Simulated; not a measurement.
# Ti2Sb2O6, a composed functional +U: a self-consistent calculation at fixed positions

Program: an electronic-structure code (development build), plane waves with its own PAW datasets. The cell is a known structure type with other elements put in, at an estimated volume. It was generated, and needn't be a real material.

## Input

Lengths are in Å, energies in eV and positions fractional. Keys for the starting density, mixing and convergence are left out.

```yaml
crystal:
  lattice:
    - [5.30385873, 0.0, 0.0]
    - [-2.65192986, 4.59328305, 0.0]
    - [-2.65192986, 1.53109402, 5.04988792]
  atoms:
    - { symbol: Ti, position: [0.36388, 0.63612, 0.09164], spin: 1.0 }
    - { symbol: Ti, position: [0.63612, 0.36388, 0.90836], spin: -1.0 }
    - { symbol: Sb, position: [0.15687, 0.84313, 0.47061] }
    - { symbol: Sb, position: [0.84313, 0.15687, 0.52939] }
    - { symbol: O, position: [0.5599, 0.796, 0.7221] }
    - { symbol: O, position: [0.204, 0.0418, 0.7221] }
    - { symbol: O, position: [0.9582, 0.4401, 0.7221] }
    - { symbol: O, position: [0.4401, 0.204, 0.2779] }
    - { symbol: O, position: [0.796, 0.9582, 0.2779] }
    - { symbol: O, position: [0.0418, 0.5599, 0.2779] }
kpoints:
  mp_grid: { grid: [4, 4, 4], shift: [0.0, 0.0, 0.0] }
magnetization:
  spin_polarized: true
scf:
  occupations: { method: fermi_dirac }
  lower_state_search: "off"
hamiltonian:
  pseudopotentials: { kind: paw }
  xc:
    exchange: { pbe: { weight: 1.0, kappa: 0.917, mu: 0.2143 } }
    correlation: { pbe: 1.0 }
  hubbard:
    projectors: all-electron-ortho-atomic
    sites: [{ species: Ti, l: d, u_eff: 2.24 }]
basis:
  ecutwfc: 420
```

## Result

- Free energy: -21361.3092 eV per cell, -2136.1309 eV per atom (its zero depends on the PAW datasets)
- Energy extrapolated to zero smearing: -21361.2741 eV per cell
- Valence electrons: 90
- k-points at the start of the run: 36 (the crystal's symmetry wasn't imposed)
- Spin: collinear
- Total spin moment of the cell: about 0.0 μB

Electrons near each atom are the smooth valence density's integral over a sphere (radii in Å: Ti 1.40, Sb 1.40, O 0.95). The spheres may overlap, only waves up to 11 Å⁻¹ are summed, and the values aren't ionic charges. The spin moments are the program's own, from other spheres that don't overlap.

| Atom | Electrons | Spin moment, μB |
|---|---|---|
| Ti 1 | 10.78 | 1.37 |
| Ti 2 | 10.78 | -1.37 |
| Sb 3 | 13.98 | 0.00 |
| Sb 4 | 13.98 | 0.00 |
| O 5 | 5.80 | 0.00 |
| O 6 | 5.80 | 0.00 |
| O 7 | 5.80 | 0.00 |
| O 8 | 5.80 | 0.00 |
| O 9 | 5.80 | 0.00 |
| O 10 | 5.80 | 0.00 |

Long-wave Fourier components of the smooth valence density, as its integral over the cell times exp(-iG·r), in electrons:

| h k l | d, Å | Re | Im |
|---|---|---|---|
| 0 0 1 | 5.050 | -12.7 | 0.00 |
| 0 1 0 | 4.396 | 3.72 | 0.00 |
| 1 -1 -1 | 4.396 | 3.72 | 0.00 |
| 1 0 0 | 4.396 | 3.72 | 0.00 |
| 0 1 1 | 3.928 | -14.5 | 0.00 |
| 1 -1 0 | 3.928 | -14.5 | 0.00 |
| 1 0 -1 | 3.928 | -14.5 | 0.00 |
| 0 1 -1 | 2.922 | -23.5 | 0.00 |
| 1 -1 -2 | 2.922 | -23.5 | 0.00 |
| 1 0 1 | 2.922 | -23.5 | 0.00 |
| 1 -2 -1 | 2.652 | 17.5 | 0.00 |
| 1 1 0 | 2.652 | 17.5 | 0.00 |
| 2 -1 -1 | 2.652 | 17.5 | 0.00 |
| 0 1 2 | 2.529 | 7.27 | 0.00 |

This state isn't known to be the ground state.
